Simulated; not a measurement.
# SnSMn3, a composed functional: a self-consistent calculation at fixed positions

Program: an electronic-structure code (development build), plane waves with its own PAW datasets. The cell is a known structure type with other elements put in, at an estimated volume. It was generated, and needn't be a real material.

## Input

Lengths are in Å, energies in eV and positions fractional. Keys for the starting density, mixing and convergence are left out.

```yaml
crystal:
  lattice:
    - [4.21957573, 0.0, 0.0]
    - [0.0, 4.21957573, 0.0]
    - [0.0, 0.0, 4.21957573]
  atoms:
    - { symbol: Sn, position: [0.0, 0.0, 0.0] }
    - { symbol: S, position: [0.5, 0.5, 0.5] }
    - { symbol: Mn, position: [0.0, 0.5, 0.5] }
    - { symbol: Mn, position: [0.5, 0.0, 0.5] }
    - { symbol: Mn, position: [0.5, 0.5, 0.0] }
kpoints:
  mp_grid: { grid: [4, 4, 4], shift: [0.5, 0.5, 0.5] }
magnetization:
  spin_polarized: false
scf:
  occupations: { method: cold, width: 0.0848 }
  lower_state_search: "off"
hamiltonian:
  pseudopotentials: { kind: paw }
  xc: { exchange: { b88: 0.37, pbe: 0.63 }, correlation: pbe }
basis:
  ecutwfc: 420
```

## Result

- Free energy: -18637.4547 eV per cell, -3727.4909 eV per atom (its zero depends on the PAW datasets)
- Energy extrapolated to zero smearing: -18637.4508 eV per cell
- Valence electrons: 65
- k-points at the start of the run: 4
- Spin: not polarised

Electrons near each atom are the smooth valence density's integral over a sphere (radii in Å: Sn 1.40, S 1.32, Mn 1.40). The spheres may overlap, only waves up to 11 Å⁻¹ are summed, and the values aren't ionic charges.

| Atom | Electrons |
|---|---|
| Sn 1 | 12.17 |
| S 2 | 6.55 |
| Mn 3 | 14.92 |
| Mn 4 | 14.92 |
| Mn 5 | 14.92 |

Long-wave Fourier components of the smooth valence density, as its integral over the cell times exp(-iG·r), in electrons:

| h k l | d, Å | Re | Im |
|---|---|---|---|
| 0 0 1 | 4.220 | -5.89 | 0.00 |
| 0 1 0 | 4.220 | -5.89 | 0.00 |
| 1 0 0 | 4.220 | -5.89 | 0.00 |
| 0 1 1 | 2.984 | 0.23 | 0.00 |
| 0 1 -1 | 2.984 | 0.23 | 0.00 |
| 1 0 1 | 2.984 | 0.23 | 0.00 |
| 1 0 -1 | 2.984 | 0.23 | 0.00 |
| 1 1 0 | 2.984 | 0.23 | 0.00 |
| 1 -1 0 | 2.984 | 0.23 | 0.00 |
| 1 1 1 | 2.436 | 31.9 | 0.00 |
| 1 1 -1 | 2.436 | 31.9 | 0.00 |
| 1 -1 1 | 2.436 | 31.9 | 0.00 |
| 1 -1 -1 | 2.436 | 31.9 | 0.00 |
| 0 0 2 | 2.110 | 30.4 | 0.00 |

This state isn't known to be the ground state.
